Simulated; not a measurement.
# Mn2V2O8, PBE +U: a self-consistent calculation at fixed positions

Program: an electronic-structure code (development build), plane waves with its own PAW datasets. The cell is a known structure type with other elements put in, at an estimated volume. It was generated, and needn't be a real material.

## Input

Lengths are in Å, energies in eV and positions fractional. Keys for the starting density, mixing and convergence are left out.

```yaml
crystal:
  lattice:
    - [4.74745114, 0.0, 0.0]
    - [0.0, 5.6652381, 0.0]
    - [-0.09776756, 0.0, 4.91296411]
  atoms:
    - { symbol: Mn, position: [0.5, 0.6849, 0.25], spin: 4.5 }
    - { symbol: Mn, position: [0.5, 0.3151, 0.75], spin: -4.5 }
    - { symbol: V, position: [0.0, 0.18, 0.25], spin: 2.0 }
    - { symbol: V, position: [0.0, 0.82, 0.75], spin: -2.0 }
    - { symbol: O, position: [0.211, 0.102, 0.941] }
    - { symbol: O, position: [0.789, 0.102, 0.559] }
    - { symbol: O, position: [0.789, 0.898, 0.059] }
    - { symbol: O, position: [0.211, 0.898, 0.441] }
    - { symbol: O, position: [0.25, 0.375, 0.392] }
    - { symbol: O, position: [0.75, 0.375, 0.108] }
    - { symbol: O, position: [0.75, 0.625, 0.608] }
    - { symbol: O, position: [0.25, 0.625, 0.892] }
kpoints:
  mp_grid: { grid: [4, 3, 4], shift: [0.5, 0.5, 0.0] }
magnetization:
  spin_polarized: true
scf:
  occupations: { method: fermi_dirac }
hamiltonian:
  pseudopotentials: { kind: paw }
  xc: pbe
  hubbard:
    projectors: all-electron-ortho-atomic
    sites: [{ species: Mn, l: d, u_eff: 5.64 }]
basis:
  ecutwfc: 420
```

## Result

- Free energy: -18161.1333 eV per cell, -1513.4278 eV per atom (its zero depends on the PAW datasets)
- Energy extrapolated to zero smearing: -18161.0642 eV per cell
- Valence electrons: 104
- k-points at the start of the run: 16
- Spin: collinear
- Total spin moment of the cell: about -8.0 μB

Electrons near each atom are the smooth valence density's integral over a sphere (radii in Å: Mn 1.40, V 1.40, O 0.95). The spheres may overlap, only waves up to 11 Å⁻¹ are summed, and the values aren't ionic charges. The spin moments are the program's own, from other spheres that don't overlap.

| Atom | Electrons | Spin moment, μB |
|---|---|---|
| Mn 1 | 14.13 | -3.95 |
| Mn 2 | 14.13 | -3.95 |
| V 3 | 13.83 | -0.19 |
| V 4 | 13.83 | -0.19 |
| O 5 | 5.65 | 0.21 |
| O 6 | 5.65 | 0.21 |
| O 7 | 5.65 | 0.21 |
| O 8 | 5.65 | 0.21 |
| O 9 | 5.66 | 0.15 |
| O 10 | 5.66 | 0.15 |
| O 11 | 5.66 | 0.15 |
| O 12 | 5.66 | 0.15 |

Long-wave Fourier components of the smooth valence density, as the integral over the cell of the density times exp(-iG·r), in electrons:

| h k l | d, Å | Re | Im |
|---|---|---|---|
| 0 1 0 | 5.665 | 1.11 | 0.00 |
| 1 0 0 | 4.747 | 1.10 | 0.00 |
| 0 1 1 | 3.712 | -0.46 | 0.00 |
| 0 1 -1 | 3.712 | 0.46 | 0.00 |
| 1 1 0 | 3.638 | 20.5 | 0.00 |
| 1 -1 0 | 3.638 | 20.5 | 0.00 |
| 1 1 -1 | 2.945 | 32.2 | 0.00 |
| 1 -1 -1 | 2.945 | -32.2 | 0.00 |
| 1 1 1 | 2.903 | -31.6 | 0.00 |
| 1 -1 1 | 2.903 | 31.6 | 0.00 |
| 0 2 0 | 2.833 | -18.7 | 0.00 |
| 0 0 2 | 2.457 | -17.4 | 0.00 |
| 0 2 1 | 2.454 | -9.01 | 0.00 |
| 0 2 -1 | 2.454 | 9.01 | 0.00 |

This state isn't known to be the ground state.
